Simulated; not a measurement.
# Dy2Se6Ni2, PBE: a self-consistent calculation at fixed positions

Program: an electronic-structure code (development build), plane waves with its own PAW datasets. The cell is a known structure type with other elements put in, then strained and with its atoms displaced. It was generated, and needn't be a real material.

## Input

Lengths are in Å, energies in eV and positions fractional. Keys for the starting density, mixing and convergence are left out.

```yaml
crystal:
  lattice:
    - [4.037008, 0.0015, -0.028202]
    - [2.016123, -6.333148, 0.010356]
    - [0.064994, 0.035509, -9.185199]
  atoms:
    - { symbol: Dy, position: [0.748418, 0.492461, 0.749811] }
    - { symbol: Dy, position: [0.243219, 0.493789, 0.251214] }
    - { symbol: Se, position: [0.07896, 0.838985, 0.756195] }
    - { symbol: Se, position: [0.926424, 0.164591, 0.247976] }
    - { symbol: Ni, position: [0.976351, 0.016778, 0.996407] }
    - { symbol: Ni, position: [0.999343, 0.00151, 0.49572] }
    - { symbol: Se, position: [0.362265, 0.298076, 0.9413] }
    - { symbol: Se, position: [0.655992, 0.72126, 0.433925] }
    - { symbol: Se, position: [0.649561, 0.705389, 0.058733] }
    - { symbol: Se, position: [0.338486, 0.291972, 0.562877] }
kpoints:
  mp_grid: { grid: [5, 3, 2], shift: [0.0, 0.5, 0.5] }
magnetization:
  spin_polarized: true
scf:
  occupations: { method: fermi_dirac }
hamiltonian:
  pseudopotentials: { kind: paw }
  xc: pbe
basis:
  ecutwfc: 420
```

## Result

- Free energy: -65712.6050 eV per cell, -6571.2605 eV per atom (its zero depends on the PAW datasets)
- Energy extrapolated to zero smearing: -65712.3642 eV per cell
- Valence electrons: 172
- k-points at the start of the run: 15
- Spin: collinear
- Total spin moment of the cell: about 7.8 μB

Electrons near each atom are the smooth valence density's integral over a sphere (radii in Å: Dy 1.40, Se 1.40, Ni 1.38). The spheres may overlap, only waves up to 11 Å⁻¹ are summed, and the values aren't ionic charges. The spin moments are the program's own, from other spheres that don't overlap.

| Atom | Electrons | Spin moment, μB |
|---|---|---|
| Dy 1 | 17.70 | 4.72 |
| Dy 2 | 17.71 | 4.73 |
| Se 3 | 14.96 | 0.01 |
| Se 4 | 15.02 | 0.00 |
| Ni 5 | 17.19 | -0.73 |
| Ni 6 | 17.13 | -0.86 |
| Se 7 | 14.92 | -0.03 |
| Se 8 | 14.91 | -0.03 |
| Se 9 | 14.86 | 0.00 |
| Se 10 | 14.93 | -0.04 |

Long-wave Fourier components of the smooth valence density, as its integral over the cell times exp(-iG·r), in electrons:

| h k l | d, Å | Re | Im |
|---|---|---|---|
| 0 0 1 | 9.184 | 1.04 | -0.37 |
| 0 1 0 | 6.334 | -1.21 | -3.25 |
| 0 1 -1 | 5.233 | 1.98 | -0.97 |
| 0 1 1 | 5.195 | -4.72 | -1.56 |
| 0 0 2 | 4.592 | 11.2 | 2.81 |
| 1 0 0 | 3.847 | 23.2 | 2.25 |
| 1 1 0 | 3.845 | 18.9 | 1.06 |
| 0 1 -2 | 3.732 | 38.8 | -2.50 |
| 0 1 2 | 3.704 | 33.6 | 1.68 |
| 1 0 1 | 3.568 | -3.62 | 1.83 |
| 1 1 1 | 3.561 | 4.69 | 3.82 |
| 1 1 -1 | 3.533 | 1.63 | -1.94 |
| 1 0 -1 | 3.529 | 0.54 | 3.84 |
| 0 2 0 | 3.167 | 4.08 | 1.43 |

This state isn't known to be the ground state. An open f shell has many self-consistent states, and a run often ends in a higher one.
